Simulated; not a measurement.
# In2Zn6, RPBE: a self-consistent calculation at fixed positions

Program: an electronic-structure code (development build), plane waves with its own PAW datasets. The cell is a known structure type with other elements put in, at an estimated volume. It was generated, and needn't be a real material.

## Input

Lengths are in Å, energies in eV and positions fractional. Keys for the starting density, mixing and convergence are left out.

```yaml
crystal:
  lattice:
    - [5.596633, 0.0, 0.0]
    - [2.798316, -4.901475, 0.0]
    - [1.8176, 0.0, -5.281685]
  atoms:
    - { symbol: In, position: [0.1666, 0.6668, 0.0] }
    - { symbol: In, position: [0.8334, 0.3332, 0.0] }
    - { symbol: Zn, position: [0.2309, 0.0, 0.7538] }
    - { symbol: Zn, position: [0.7691, 0.0, 0.2462] }
    - { symbol: Zn, position: [0.928, 0.6508, 0.7579] }
    - { symbol: Zn, position: [0.4212, 0.6508, 0.2421] }
    - { symbol: Zn, position: [0.072, 0.3492, 0.2421] }
    - { symbol: Zn, position: [0.5788, 0.3492, 0.7579] }
kpoints:
  mp_grid: { grid: [4, 4, 4], shift: [0.0, 0.0, 0.0] }
magnetization:
  spin_polarized: false
scf:
  occupations: { method: fermi_dirac }
  lower_state_search: "off"
hamiltonian:
  pseudopotentials: { kind: paw }
  xc: rpbe
basis:
  ecutwfc: 420
```

## Result

- Free energy: -31145.6986 eV per cell, -3893.2123 eV per atom (its zero depends on the PAW datasets)
- Energy extrapolated to zero smearing: -31145.6678 eV per cell
- Valence electrons: 98
- k-points at the start of the run: 24
- Spin: not polarised

Electrons near each atom are the smooth valence density's integral over a sphere (radii in Å: In 1.40, Zn 1.40). The spheres may overlap, only waves up to 11 Å⁻¹ are summed, and the values aren't ionic charges.

| Atom | Electrons |
|---|---|
| In 1 | 12.55 |
| In 2 | 12.55 |
| Zn 3 | 11.50 |
| Zn 4 | 11.50 |
| Zn 5 | 11.56 |
| Zn 6 | 11.56 |
| Zn 7 | 11.56 |
| Zn 8 | 11.56 |

Long-wave Fourier components of the smooth valence density, as its integral over the cell times exp(-iG·r), in electrons:

| h k l | d, Å | Re | Im |
|---|---|---|---|
| 0 0 1 | 5.282 | 23.9 | 0.00 |
| 0 1 0 | 4.902 | -13.7 | 0.00 |
| 1 0 0 | 4.657 | 12.9 | 0.00 |
| 1 1 0 | 4.657 | 12.9 | 0.00 |
| 1 0 1 | 4.128 | 11.2 | 0.00 |
| 1 1 1 | 4.128 | 11.2 | 0.00 |
| 0 1 1 | 3.593 | -9.35 | 0.00 |
| 0 1 -1 | 3.593 | -9.35 | 0.00 |
| 1 0 -1 | 3.083 | 6.43 | 0.00 |
| 1 1 -1 | 3.083 | 6.43 | 0.00 |
| 1 -1 0 | 2.780 | -12.7 | 0.00 |
| 1 2 0 | 2.780 | -12.7 | 0.00 |
| 2 1 1 | 2.751 | 14.3 | 0.00 |
| 1 -1 1 | 2.654 | 32.9 | 0.00 |

This state isn't known to be the ground state.
